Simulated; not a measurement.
# Br8Rb2Au2, a composed functional: a self-consistent calculation at fixed positions

Program: an electronic-structure code (development build), plane waves with its own PAW datasets. The cell is a known structure type with other elements put in, then strained and with its atoms displaced. It was generated, and needn't be a real material.

## Input

Lengths are in Å, energies in eV and positions fractional. Keys for the starting density, mixing and convergence are left out.

```yaml
crystal:
  lattice:
    - [0.001941, 6.201328, 3.7e-05]
    - [1.414342, -3.100184, 6.417258]
    - [10.239215, 0.003209, 0.005703]
  atoms:
    - { symbol: Br, position: [0.35315, 0.056041, 0.138271] }
    - { symbol: Br, position: [0.78105, 0.952494, 0.366451] }
    - { symbol: Br, position: [0.685537, 0.96725, 0.841857] }
    - { symbol: Br, position: [0.246884, 0.069555, 0.649173] }
    - { symbol: Rb, position: [0.794983, 0.528477, 0.743317] }
    - { symbol: Rb, position: [0.294233, 0.497616, 0.251494] }
    - { symbol: Br, position: [0.184537, 0.384411, 0.930385] }
    - { symbol: Br, position: [0.317601, 0.621089, 0.57129] }
    - { symbol: Br, position: [0.831217, 0.637824, 0.069247] }
    - { symbol: Br, position: [0.71626, 0.373355, 0.439487] }
    - { symbol: Au, position: [0.965161, 0.986144, 0.013136] }
    - { symbol: Au, position: [0.489741, 0.988141, 0.513642] }
kpoints:
  mp_grid: { grid: [3, 3, 2], shift: [0.0, 0.5, 0.0] }
magnetization:
  spin_polarized: false
scf:
  occupations: { method: fermi_dirac }
  lower_state_search: "off"
hamiltonian:
  pseudopotentials: { kind: paw }
  xc: { exchange: r2scan, correlation: pbe }
basis:
  ecutwfc: 500
```

## Result

- Free energy: -55227.9851 eV per cell, -4602.3321 eV per atom (its zero depends on the PAW datasets)
- Energy extrapolated to zero smearing: -55227.9846 eV per cell
- Valence electrons: 112
- k-points at the start of the run: 10
- Spin: not polarised

Electrons near each atom are the smooth valence density's integral over a sphere (radii in Å: Br 1.40, Rb 1.40, Au 1.40). The spheres may overlap, only waves up to 11 Å⁻¹ are summed, and the values aren't ionic charges.

| Atom | Electrons |
|---|---|
| Br 1 | 6.03 |
| Br 2 | 6.10 |
| Br 3 | 6.09 |
| Br 4 | 6.17 |
| Rb 5 | 7.46 |
| Rb 6 | 7.45 |
| Br 7 | 6.09 |
| Br 8 | 6.20 |
| Br 9 | 6.30 |
| Br 10 | 6.12 |
| Au 11 | 17.90 |
| Au 12 | 17.95 |

Long-wave Fourier components of the smooth valence density, as its integral over the cell times exp(-iG·r), in electrons:

| h k l | d, Å | Re | Im |
|---|---|---|---|
| 0 0 1 | 9.998 | -0.95 | 1.35 |
| 0 1 0 | 6.417 | 24.6 | 2.72 |
| 0 1 1 | 6.024 | -0.06 | 0.83 |
| 1 0 0 | 5.584 | -3.17 | 3.10 |
| 1 -1 0 | 5.584 | 2.23 | 2.73 |
| 1 0 1 | 5.084 | 30.4 | 3.42 |
| 1 -1 -1 | 5.081 | 29.7 | 5.70 |
| 0 0 2 | 4.999 | 26.4 | -6.18 |
| 0 1 -1 | 4.937 | 0.72 | 0.27 |
| 1 -1 1 | 4.692 | 36.8 | -3.42 |
| 1 0 -1 | 4.690 | 36.3 | 2.68 |
| 0 1 2 | 4.435 | 32.8 | -2.71 |
| 1 0 2 | 3.913 | -12.7 | 4.54 |
| 1 -1 -2 | 3.910 | 13.7 | 1.66 |

This state isn't known to be the ground state.
